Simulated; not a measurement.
# Ho2B4C4, PBE: a self-consistent calculation at fixed positions

Program: an electronic-structure code (development build), plane waves with its own PAW datasets. The cell is strained, with displaced atoms. It was generated, and needn't be a real material.

## Input

Lengths are in Å, energies in eV and positions fractional. Keys for the starting density, mixing and convergence are left out.

```yaml
crystal:
  lattice:
    - [5.368805, 0.003879, -0.002488]
    - [0.003879, 5.401003, 0.016726]
    - [-0.001647, 0.011073, 3.592888]
  atoms:
    - { symbol: Ho, position: [0.986311, 0.985089, 0.981019] }
    - { symbol: Ho, position: [0.500836, 0.494801, 0.983529] }
    - { symbol: B, position: [0.369258, 0.850369, 0.522487] }
    - { symbol: B, position: [0.167457, 0.368064, 0.418598] }
    - { symbol: B, position: [0.648904, 0.140205, 0.523108] }
    - { symbol: B, position: [0.899587, 0.616473, 0.497197] }
    - { symbol: C, position: [0.149219, 0.667277, 0.566664] }
    - { symbol: C, position: [0.341956, 0.160743, 0.463233] }
    - { symbol: C, position: [0.840234, 0.362694, 0.461832] }
    - { symbol: C, position: [0.654652, 0.836294, 0.530254] }
kpoints:
  mp_grid: { grid: [4, 4, 5], shift: [0.0, 0.0, 0.0] }
magnetization:
  spin_polarized: false
scf:
  occupations: { method: fermi_dirac }
  lower_state_search: "off"
hamiltonian:
  pseudopotentials: { kind: paw }
  xc: pbe
basis:
  ecutwfc: 420
```

## Result

- Free energy: -24262.9146 eV per cell, -2426.2915 eV per atom (its zero depends on the PAW datasets)
- Energy extrapolated to zero smearing: -24262.2797 eV per cell
- Valence electrons: 70
- k-points at the start of the run: 42
- Spin: not polarised

Electrons near each atom are the smooth valence density's integral over a sphere (radii in Å: Ho 1.40, B 1.15, C 1.06). The spheres may overlap, only waves up to 11 Å⁻¹ are summed, and the values aren't ionic charges.

| Atom | Electrons |
|---|---|
| Ho 1 | 19.05 |
| Ho 2 | 19.10 |
| B 3 | 3.71 |
| B 4 | 3.61 |
| B 5 | 3.55 |
| B 6 | 4.24 |
| C 7 | 4.44 |
| C 8 | 4.22 |
| C 9 | 4.30 |
| C 10 | 4.15 |

Long-wave Fourier components of the smooth valence density, as its integral over the cell times exp(-iG·r), in electrons:

| h k l | d, Å | Re | Im |
|---|---|---|---|
| 0 1 0 | 5.401 | -0.88 | 1.41 |
| 1 0 0 | 5.369 | 0.06 | 1.26 |
| 1 1 0 | 3.810 | 24.3 | 3.58 |
| 1 -1 0 | 3.805 | 24.4 | -1.21 |
| 0 0 1 | 3.593 | 12.6 | 3.40 |
| 0 1 1 | 3.000 | -2.52 | 1.26 |
| 1 0 -1 | 2.987 | 0.23 | 1.22 |
| 1 0 1 | 2.985 | -0.34 | 1.14 |
| 0 1 -1 | 2.983 | 3.05 | -0.18 |
| 0 2 0 | 2.700 | 20.8 | 3.37 |
| 2 0 0 | 2.684 | 20.9 | 2.03 |
| 1 1 1 | 2.619 | 27.0 | 6.06 |
| 1 -1 -1 | 2.619 | 29.0 | -1.90 |
| 1 1 -1 | 2.609 | 29.8 | -1.07 |

This state isn't known to be the ground state.
